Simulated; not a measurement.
# SbRh4Ce2, a composed functional: a self-consistent calculation at fixed positions

Program: an electronic-structure code (development build), plane waves with its own PAW datasets. The cell is a crystal's, with a point defect. It was generated, and needn't be a real material.

## Input

Lengths are in Å, energies in eV and positions fractional. Keys for the starting density, mixing and convergence are left out.

```yaml
crystal:
  lattice:
    - [4.25635, -0.01428, -0.007175]
    - [2.1595, -9.352966, -0.017939]
    - [0.007222, -0.006585, -4.302081]
  atoms:
    - { symbol: Sb, position: [0.678813, 0.631623, 0.240916] }
    - { symbol: Rh, position: [0.734523, 0.525847, 0.740476] }
    - { symbol: Rh, position: [0.286888, 0.487601, 0.287242] }
    - { symbol: Ce, position: [0.089064, 0.798458, 0.729336] }
    - { symbol: Ce, position: [0.911026, 0.200694, 0.222402] }
    - { symbol: Rh, position: [0.442178, 0.092706, 0.772356] }
    - { symbol: Rh, position: [0.649555, 0.891092, 0.244099] }
kpoints:
  mp_grid: { grid: [4, 2, 4], shift: [0.5, 0.0, 0.0] }
magnetization:
  spin_polarized: false
scf:
  occupations: { method: fermi_dirac }
  lower_state_search: standard
hamiltonian:
  pseudopotentials: { kind: paw }
  xc: { exchange: r2scan, correlation: pbe }
basis:
  ecutwfc: 500
```

## Result

- Free energy: -45336.0430 eV per cell, -6476.5776 eV per atom (its zero depends on the PAW datasets)
- Energy extrapolated to zero smearing: -45335.8222 eV per cell
- Valence electrons: 107
- k-points at the start of the run: 16
- Spin: not polarised

Electrons near each atom are the smooth valence density's integral over a sphere (radii in Å: Sb 1.40, Rh 1.40, Ce 1.40). The spheres may overlap, only waves up to 11 Å⁻¹ are summed, and the values aren't ionic charges.

| Atom | Electrons |
|---|---|
| Sb 1 | 13.77 |
| Rh 2 | 16.46 |
| Rh 3 | 16.25 |
| Ce 4 | 9.24 |
| Ce 5 | 9.15 |
| Rh 6 | 16.06 |
| Rh 7 | 16.33 |

Long-wave Fourier components of the smooth valence density, as its integral over the cell times exp(-iG·r), in electrons:

| h k l | d, Å | Re | Im |
|---|---|---|---|
| 0 1 0 | 9.346 | -9.11 | 13.0 |
| 0 2 0 | 4.673 | 21.8 | -13.2 |
| 0 0 1 | 4.302 | -0.56 | -10.8 |
| 1 1 0 | 4.156 | -18.3 | -3.96 |
| 1 0 0 | 4.144 | -17.7 | 16.2 |
| 0 1 1 | 3.912 | 13.1 | 5.57 |
| 0 1 -1 | 3.903 | -2.51 | -9.66 |
| 1 2 0 | 3.526 | -12.7 | 6.87 |
| 1 -1 0 | 3.504 | 7.30 | -0.81 |
| 0 2 1 | 3.170 | 9.00 | 0.09 |
| 0 2 -1 | 3.160 | -14.4 | -5.36 |
| 0 3 0 | 3.115 | -28.2 | 7.16 |
| 1 1 1 | 2.995 | 5.19 | -1.84 |
| 1 0 1 | 2.988 | 3.28 | 4.25 |

This state isn't known to be the ground state.
